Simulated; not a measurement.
# SnCo2Nb, PBE: a self-consistent calculation at fixed positions

Program: an electronic-structure code (development build), plane waves with its own PAW datasets. The cell is strained, with displaced atoms. It was generated, and needn't be a real material.

## Input

Lengths are in Å, energies in eV and positions fractional. Keys for the starting density, mixing and convergence are left out.

```yaml
crystal:
  lattice:
    - [-0.074401, 2.968406, 2.931301]
    - [2.990772, -0.07155, 2.928451]
    - [2.992166, 2.966949, -0.072945]
  atoms:
    - { symbol: Sn, position: [0.570349, 0.517215, 0.478767] }
    - { symbol: Co, position: [0.289757, 0.191792, 0.272968] }
    - { symbol: Co, position: [0.716415, 0.763473, 0.719997] }
    - { symbol: Nb, position: [0.986131, 0.953021, 0.037363] }
kpoints:
  mp_grid: { grid: [5, 5, 5], shift: [0.5, 0.5, 0.5] }
magnetization:
  spin_polarized: false
scf:
  occupations: { method: fermi_dirac }
  lower_state_search: "off"
hamiltonian:
  pseudopotentials: { kind: paw }
  xc: pbe
basis:
  ecutwfc: 420
```

## Result

- Free energy: -20827.1656 eV per cell, -5206.7914 eV per atom (its zero depends on the PAW datasets)
- Energy extrapolated to zero smearing: -20827.0970 eV per cell
- Valence electrons: 61
- k-points at the start of the run: 63
- Spin: not polarised

Electrons near each atom are the smooth valence density's integral over a sphere (radii in Å: Sn 1.40, Co 1.39, Nb 1.40). The spheres may overlap, only waves up to 11 Å⁻¹ are summed, and the values aren't ionic charges.

| Atom | Electrons |
|---|---|
| Sn 1 | 12.99 |
| Co 2 | 17.25 |
| Co 3 | 17.44 |
| Nb 4 | 11.74 |

Long-wave Fourier components of the smooth valence density, as its integral over the cell times exp(-iG·r), in electrons:

| h k l | d, Å | Re | Im |
|---|---|---|---|
| 1 0 0 | 3.492 | -6.67 | 4.78 |
| 0 0 1 | 3.491 | -5.96 | -3.18 |
| 0 1 0 | 3.488 | 4.46 | 4.18 |
| 1 1 1 | 3.379 | 3.96 | 5.45 |
| 0 1 1 | 3.027 | -10.0 | -3.54 |
| 1 0 1 | 3.002 | -8.85 | -3.59 |
| 1 1 0 | 2.965 | -12.0 | -4.77 |
| 1 -1 0 | 2.158 | 27.7 | -5.68 |
| 1 0 -1 | 2.146 | 29.0 | -2.64 |
| 0 1 -1 | 2.135 | 27.7 | 2.95 |
| 1 1 2 | 2.106 | 28.0 | 1.23 |
| 1 2 1 | 2.091 | 27.4 | 4.56 |
| 2 1 1 | 2.085 | 25.5 | -0.95 |
| 1 -1 -1 | 1.842 | 3.90 | 1.24 |

This state isn't known to be the ground state.
